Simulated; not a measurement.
# Li2Nb2O6, a composed functional: a self-consistent calculation at fixed positions

Program: an electronic-structure code (development build), plane waves with its own PAW datasets. The cell is a known structure type with other elements put in, at an estimated volume. It was generated, and needn't be a real material.

## Input

Lengths are in Å, energies in eV and positions fractional. Keys for the starting density, mixing and convergence are left out.

```yaml
crystal:
  lattice:
    - [5.12460366, 0.0, 0.0]
    - [-2.56230183, 4.43804518, 0.0]
    - [0.0, -2.95869346, 4.56796861]
  atoms:
    - { symbol: Li, position: [0.2909, 0.5818, 0.8727] }
    - { symbol: Li, position: [0.7909, 0.5818, 0.3727] }
    - { symbol: Nb, position: [0.0, 0.0, 0.0] }
    - { symbol: Nb, position: [0.5, 0.0, 0.5] }
    - { symbol: O, position: [0.1244, 0.4923, 0.2247] }
    - { symbol: O, position: [0.7324, 0.8568, 0.2247] }
    - { symbol: O, position: [0.3679, 0.1003, 0.2247] }
    - { symbol: O, position: [0.2324, 0.1003, 0.7247] }
    - { symbol: O, position: [0.8679, 0.4923, 0.7247] }
    - { symbol: O, position: [0.6244, 0.8568, 0.7247] }
kpoints:
  mp_grid: { grid: [4, 5, 4], shift: [0.0, 0.0, 0.5] }
magnetization:
  spin_polarized: false
scf:
  occupations: { method: fermi_dirac }
  lower_state_search: "off"
hamiltonian:
  pseudopotentials: { kind: paw }
  xc: { exchange: r2scan, correlation: pbesol }
basis:
  ecutwfc: 500
```

## Result

- Free energy: -12984.7396 eV per cell, -1298.4740 eV per atom (its zero depends on the PAW datasets)
- Energy extrapolated to zero smearing: -12984.7396 eV per cell
- Valence electrons: 68
- k-points at the start of the run: 40
- Spin: not polarised

Electrons near each atom are the smooth valence density's integral over a sphere (radii in Å: Li 1.40, Nb 1.40, O 0.95). The spheres may overlap, only waves up to 11 Å⁻¹ are summed, and the values aren't ionic charges.

| Atom | Electrons |
|---|---|
| Li 1 | 3.27 |
| Li 2 | 3.27 |
| Nb 3 | 12.04 |
| Nb 4 | 12.04 |
| O 5 | 5.85 |
| O 6 | 5.85 |
| O 7 | 5.85 |
| O 8 | 5.85 |
| O 9 | 5.85 |
| O 10 | 5.85 |

Long-wave Fourier components of the smooth valence density, as its integral over the cell times exp(-iG·r), in electrons:

| h k l | d, Å | Re | Im |
|---|---|---|---|
| 0 1 0 | 3.725 | 16.7 | 3.49 |
| 1 0 -1 | 3.725 | 16.7 | -3.49 |
| 1 -1 1 | 3.725 | 16.7 | 3.49 |
| 0 1 -2 | 2.712 | 9.63 | 3.02 |
| 1 0 1 | 2.712 | 9.63 | -3.02 |
| 1 -1 -1 | 2.712 | 9.63 | 3.02 |
| 1 1 -1 | 2.562 | 3.03 | 0.00 |
| 1 -2 1 | 2.562 | 3.03 | 0.00 |
| 2 -1 0 | 2.562 | 3.03 | 0.00 |
| 0 0 2 | 2.284 | -11.4 | -3.55 |
| 1 1 0 | 2.235 | -16.6 | -2.68 |
| 1 1 -2 | 2.235 | 16.6 | -2.68 |
| 1 -2 0 | 2.235 | 16.6 | -2.68 |
| 1 -2 2 | 2.235 | -16.6 | -2.68 |

This state isn't known to be the ground state.
